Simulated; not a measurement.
# Cs2La2Cd2Te6, r2SCAN: a self-consistent calculation at fixed positions

Program: an electronic-structure code (development build), plane waves with its own PAW datasets. The cell is a slab in vacuum. It was generated, and needn't be a real material.

## Input

Lengths are in Å, energies in eV and positions fractional. Keys for the starting density, mixing and convergence are left out.

```yaml
crystal:
  lattice:
    - [4.628468, 0.0, 0.0]
    - [-0.020837, -12.202248, 0.0]
    - [0.0, 0.0, 18.179025]
  atoms:
    - { symbol: Cs, position: [0.129793, 0.717357, 0.173314] }
    - { symbol: Cs, position: [0.666022, 0.257874, 0.138872] }
    - { symbol: La, position: [0.615336, 0.511264, 0.357498] }
    - { symbol: La, position: [0.68842, 0.026279, 0.390731] }
    - { symbol: Cd, position: [0.10969, 0.777362, 0.418799] }
    - { symbol: Cd, position: [0.178178, 0.248755, 0.319833] }
    - { symbol: Te, position: [0.646441, 0.742739, 0.325649] }
    - { symbol: Te, position: [0.682428, 0.252051, 0.427047] }
    - { symbol: Te, position: [0.67067, 0.534827, 0.052668] }
    - { symbol: Te, position: [0.100132, 0.030863, 0.266196] }
    - { symbol: Te, position: [0.147393, 0.460365, 0.254441] }
    - { symbol: Te, position: [0.591158, 0.960766, 0.046938] }
kpoints:
  mp_grid: { grid: [4, 2, 1], shift: [0.0, 0.5, 0.0] }
magnetization:
  spin_polarized: false
scf:
  occupations: { method: fermi_dirac }
  lower_state_search: "off"
hamiltonian:
  pseudopotentials: { kind: paw }
  xc: r2scan
basis:
  ecutwfc: 500
```

## Result

- Free energy: -82412.6138 eV per cell, -6867.7178 eV per atom (its zero depends on the PAW datasets)
- Energy extrapolated to zero smearing: -82412.4100 eV per cell
- Valence electrons: 176
- k-points at the start of the run: 4
- Spin: not polarised

Electrons near each atom are the smooth valence density's integral over a sphere (radii in Å: Cs 1.40, La 1.40, Cd 1.40, Te 1.40). The spheres may overlap, only waves up to 11 Å⁻¹ are summed, and the values aren't ionic charges.

| Atom | Electrons |
|---|---|
| Cs 1 | 6.70 |
| Cs 2 | 6.68 |
| La 3 | 8.23 |
| La 4 | 8.19 |
| Cd 5 | 18.68 |
| Cd 6 | 18.67 |
| Te 7 | 14.26 |
| Te 8 | 14.23 |
| Te 9 | 13.94 |
| Te 10 | 14.14 |
| Te 11 | 14.22 |
| Te 12 | 13.89 |

Long-wave Fourier components of the smooth valence density, as its integral over the cell times exp(-iG·r), in electrons:

| h k l | d, Å | Re | Im |
|---|---|---|---|
| 0 0 1 | 18.179 | -23.9 | -119 |
| 0 1 0 | 12.202 | 0.51 | -0.83 |
| 0 1 1 | 10.132 | -11.3 | 7.36 |
| 0 1 -1 | 10.132 | -0.47 | 2.18 |
| 0 0 2 | 9.089 | -13.1 | 45.8 |
| 0 1 2 | 7.289 | 9.66 | 19.4 |
| 0 1 -2 | 7.289 | 4.38 | 6.06 |
| 0 2 0 | 6.101 | -9.43 | 1.23 |
| 0 0 3 | 6.060 | 48.3 | -33.3 |
| 0 2 1 | 5.784 | 43.8 | 7.21 |
| 0 2 -1 | 5.784 | 46.4 | -11.3 |
| 0 1 3 | 5.427 | 14.1 | -5.67 |
| 0 1 -3 | 5.427 | -11.0 | 5.83 |
| 0 2 2 | 5.066 | -0.10 | -30.0 |

This state isn't known to be the ground state.
